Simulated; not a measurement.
# IO6H6, PBE: a self-consistent calculation at fixed positions

Program: an electronic-structure code (development build), plane waves with its own PAW datasets. The system is an isolated atom, molecule or cluster in a periodic box.

## Input

Lengths are in Å, energies in eV and positions fractional. Keys for the starting density, mixing and convergence are left out.

```yaml
crystal:
  lattice:
    - [14.407092, 0.0, 0.0]
    - [0.0, 13.891143, 0.0]
    - [0.0, 0.0, 14.247835]
  atoms:
    - { symbol: I, position: [0.514592427, 0.524391694, 0.504211242] }
    - { symbol: O, position: [0.458540599, 0.420431883, 0.573072093] }
    - { symbol: H, position: [0.500044368, 0.371147231, 0.584422553] }
    - { symbol: O, position: [0.473429752, 0.462454382, 0.386850879] }
    - { symbol: H, position: [0.521772757, 0.414450892, 0.361855634] }
    - { symbol: O, position: [0.574605034, 0.628852769, 0.428287598] }
    - { symbol: H, position: [0.634875304, 0.622150167, 0.410485282] }
    - { symbol: O, position: [0.557664173, 0.584815336, 0.615059548] }
    - { symbol: H, position: [0.61797013, 0.56821028, 0.638144366] }
    - { symbol: O, position: [0.630722304, 0.455538546, 0.497965696] }
    - { symbol: H, position: [0.642144354, 0.411208793, 0.443496251] }
    - { symbol: O, position: [0.399552781, 0.594933409, 0.501302773] }
    - { symbol: H, position: [0.357855646, 0.580923215, 0.452147417] }
kpoints:
  mp_grid: { grid: [1, 1, 1], shift: [0.0, 0.0, 0.0] }
magnetization:
  spin_polarized: true
scf:
  occupations: { method: fermi_dirac }
hamiltonian:
  pseudopotentials: { kind: paw }
  xc: pbe
basis:
  ecutwfc: 420
```

## Result

- Free energy: -11003.7567 eV per cell, -846.4428 eV per atom (its zero depends on the PAW datasets)
- Energy extrapolated to zero smearing: -11003.7091 eV per cell
- Valence electrons: 59
- k-points at the start of the run: 1
- Spin: collinear
- Total spin moment of the cell: about 0.6 μB

Electrons near each atom are the smooth valence density's integral over a sphere (radii in Å: I 1.40, O 0.95, H 0.66). The spheres may overlap, only waves up to 11 Å⁻¹ are summed, and the values aren't ionic charges. The spin moments are the program's own, from other spheres that don't overlap.

| Atom | Electrons | Spin moment, μB |
|---|---|---|
| I 1 | 16.11 | 0.07 |
| O 2 | 5.92 | 0.03 |
| H 3 | 1.17 | 0.00 |
| O 4 | 5.80 | 0.03 |
| H 5 | 0.91 | 0.00 |
| O 6 | 5.89 | 0.03 |
| H 7 | 1.21 | 0.00 |
| O 8 | 5.91 | 0.03 |
| H 9 | 1.06 | 0.00 |
| O 10 | 5.86 | 0.02 |
| H 11 | 0.95 | 0.00 |
| O 12 | 5.89 | 0.04 |
| H 13 | 1.10 | 0.00 |

Long-wave Fourier components of the smooth valence density, as its integral over the cell times exp(-iG·r), in electrons:

| h k l | d, Å | Re | Im |
|---|---|---|---|
| 1 0 0 | 14.407 | -52.2 | 5.88 |
| 0 0 1 | 14.248 | -52.6 | -0.04 |
| 0 1 0 | 13.891 | -51.7 | 7.33 |
| 1 0 1 | 10.131 | 46.3 | -5.19 |
| 1 0 -1 | 10.131 | 46.5 | -4.98 |
| 1 1 0 | 10.000 | 44.8 | -11.3 |
| 1 -1 0 | 10.000 | 46.9 | 1.25 |
| 0 1 1 | 9.946 | 46.3 | -6.71 |
| 0 1 -1 | 9.946 | 46.0 | -6.53 |
| 1 1 1 | 8.185 | -40.1 | 10.1 |
| 1 1 -1 | 8.185 | -40.8 | 10.2 |
| 1 -1 1 | 8.185 | -40.8 | -0.97 |
| 1 -1 -1 | 8.185 | -41.6 | -1.59 |
| 2 0 0 | 7.204 | 35.7 | -8.34 |

This state isn't known to be the ground state.
